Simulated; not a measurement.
# Ag3Ca3As3, a composed functional: a self-consistent calculation at fixed positions

Program: an electronic-structure code (development build), plane waves with its own PAW datasets. The cell is strained, with displaced atoms. It was generated, and needn't be a real material.

## Input

Lengths are in Å, energies in eV and positions fractional. Keys for the starting density, mixing and convergence are left out.

```yaml
crystal:
  lattice:
    - [7.122837, -0.049706, -0.075956]
    - [-3.604465, 6.162546, 0.126111]
    - [-0.045021, 0.06032, 4.339313]
  atoms:
    - { symbol: Ag, position: [0.250536, 0.005742, 0.982697] }
    - { symbol: Ag, position: [0.756779, 0.756277, 0.995754] }
    - { symbol: Ag, position: [0.014564, 0.251074, 0.98843] }
    - { symbol: Ca, position: [0.583022, 0.003543, 0.515123] }
    - { symbol: Ca, position: [0.416982, 0.404312, 0.504489] }
    - { symbol: Ca, position: [0.001569, 0.597366, 0.510222] }
    - { symbol: As, position: [0.334732, 0.66447, 0.008283] }
    - { symbol: As, position: [0.677165, 0.341382, 0.001485] }
    - { symbol: As, position: [0.001792, 0.001366, 0.500394] }
kpoints:
  mp_grid: { grid: [2, 2, 3], shift: [0, 0, 0] }
magnetization:
  spin_polarized: false
scf:
  occupations: { method: fermi_dirac, width: 0.0102 }
hamiltonian:
  pseudopotentials: { kind: paw }
  xc:
    exchange: pbe
    correlation: pbe
    exx: { coeff: 0.457, omega: 0.122 }
basis:
  ecutwfc: 420
```

## Result

The hybrid ran on the mesh above. Its free energy and density were then corrected to a 3×3×4 mesh, by adding the change that a PBE run showed between the two meshes.

- Free energy: -42827.8600 eV per cell, -4758.6511 eV per atom (its zero depends on the PAW datasets)
- Valence electrons: 132
- k-points at the start of the run: 8
- Spin: not polarised

Electrons near each atom are the smooth valence density's integral over a sphere (radii in Å: Ag 1.40, Ca 1.40, As 1.40). The spheres may overlap, only waves up to 11 Å⁻¹ are summed, and the values aren't ionic charges.

| Atom | Electrons |
|---|---|
| Ag 1 | 18.13 |
| Ag 2 | 18.14 |
| Ag 3 | 18.13 |
| Ca 4 | 8.41 |
| Ca 5 | 8.43 |
| Ca 6 | 8.44 |
| As 7 | 14.19 |
| As 8 | 14.20 |
| As 9 | 14.21 |

Long-wave Fourier components of the smooth valence density, as the integral over the cell of the density times exp(-iG·r), in electrons:

| h k l | d, Å | Re | Im |
|---|---|---|---|
| 1 -1 0 | 6.196 | 13.3 | -1.27 |
| 0 1 0 | 6.136 | 11.5 | -0.59 |
| 1 0 0 | 6.123 | 12.2 | -1.34 |
| 0 0 1 | 4.337 | 37.1 | 3.86 |
| 1 -1 -1 | 3.608 | -3.12 | 1.08 |
| 0 1 1 | 3.589 | -3.51 | 1.96 |
| 1 -2 0 | 3.568 | 12.8 | -14.2 |
| 2 -1 0 | 3.561 | 15.0 | 14.5 |
| 1 0 -1 | 3.546 | -3.34 | -1.72 |
| 1 0 1 | 3.533 | -2.06 | 0.54 |
| 1 1 0 | 3.526 | 9.72 | -15.7 |
| 1 -1 1 | 3.501 | -1.29 | 1.42 |
| 0 1 -1 | 3.496 | -5.43 | -2.13 |
| 2 -2 0 | 3.098 | -2.18 | 1.21 |

This state isn't known to be the ground state.
